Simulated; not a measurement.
# V2P2, a composed functional: a self-consistent calculation at fixed positions

Program: an electronic-structure code (development build), plane waves with its own PAW datasets. The cell matches entry 1539250 of the Crystallography Open Database, at 0.962 times its volume per atom.

## Input

Lengths are in Å, energies in eV and positions fractional. Keys for the starting density, mixing and convergence are left out.

```yaml
crystal:
  lattice:
    - [3.13964302, 0.0, 0.0]
    - [-1.56982151, 2.71900984, 0.0]
    - [0.0, 0.0, 6.14106276]
  atoms:
    - { symbol: V, position: [0.0, 0.0, 0.0], spin: 2.0 }
    - { symbol: V, position: [0.0, 0.0, 0.5], spin: -2.0 }
    - { symbol: P, position: [0.3333, 0.6667, 0.25] }
    - { symbol: P, position: [0.6666, 0.3333, 0.75] }
kpoints:
  mp_grid: { grid: [7, 7, 3], shift: [0, 0, 0] }
magnetization:
  spin_polarized: true
scf:
  occupations: { method: fermi_dirac }
hamiltonian:
  pseudopotentials: { kind: paw }
  xc: { preset: r2scan0, exx: 0.122 }
basis:
  ecutwfc: 500
```

## Result

- Free energy: -7353.6036 eV per cell, -1838.4009 eV per atom (its zero depends on the PAW datasets)
- Energy extrapolated to zero smearing: -7353.5891 eV per cell
- Valence electrons: 36
- k-points at the start of the run: 44
- Spin: collinear
- Total spin moment of the cell: about 0.0 μB

Electrons near each atom are the smooth valence density's integral over a sphere (radii in Å: V 1.40, P 1.39). The spheres may overlap, only waves up to 11 Å⁻¹ are summed, and the values aren't ionic charges. The spin moments are the program's own, from other spheres that don't overlap.

| Atom | Electrons | Spin moment, μB |
|---|---|---|
| V 1 | 12.69 | 0.60 |
| V 2 | 12.69 | -0.60 |
| P 3 | 5.12 | 0.00 |
| P 4 | 5.12 | 0.00 |

Long-wave Fourier components of the smooth valence density, as its integral over the cell times exp(-iG·r), in electrons:

| h k l | d, Å | Re | Im |
|---|---|---|---|
| 0 0 2 | 3.071 | 13.2 | 0.00 |
| 1 0 0 | 2.719 | 14.0 | 0.00 |
| 1 -1 0 | 2.719 | 14.0 | 0.00 |
| 0 1 0 | 2.719 | 14.0 | 0.00 |
| 1 0 1 | 2.486 | -1.82 | 0.00 |
| 1 0 -1 | 2.486 | 1.82 | 0.00 |
| 1 -1 1 | 2.486 | 1.82 | 0.00 |
| 1 -1 -1 | 2.486 | -1.82 | 0.00 |
| 0 1 1 | 2.486 | 1.82 | 0.00 |
| 0 1 -1 | 2.486 | -1.82 | 0.00 |
| 1 0 2 | 2.036 | 11.9 | 0.00 |
| 1 0 -2 | 2.036 | 11.9 | 0.00 |
| 1 -1 2 | 2.036 | 11.9 | 0.00 |
| 1 -1 -2 | 2.036 | 11.9 | 0.00 |

This state isn't known to be the ground state.
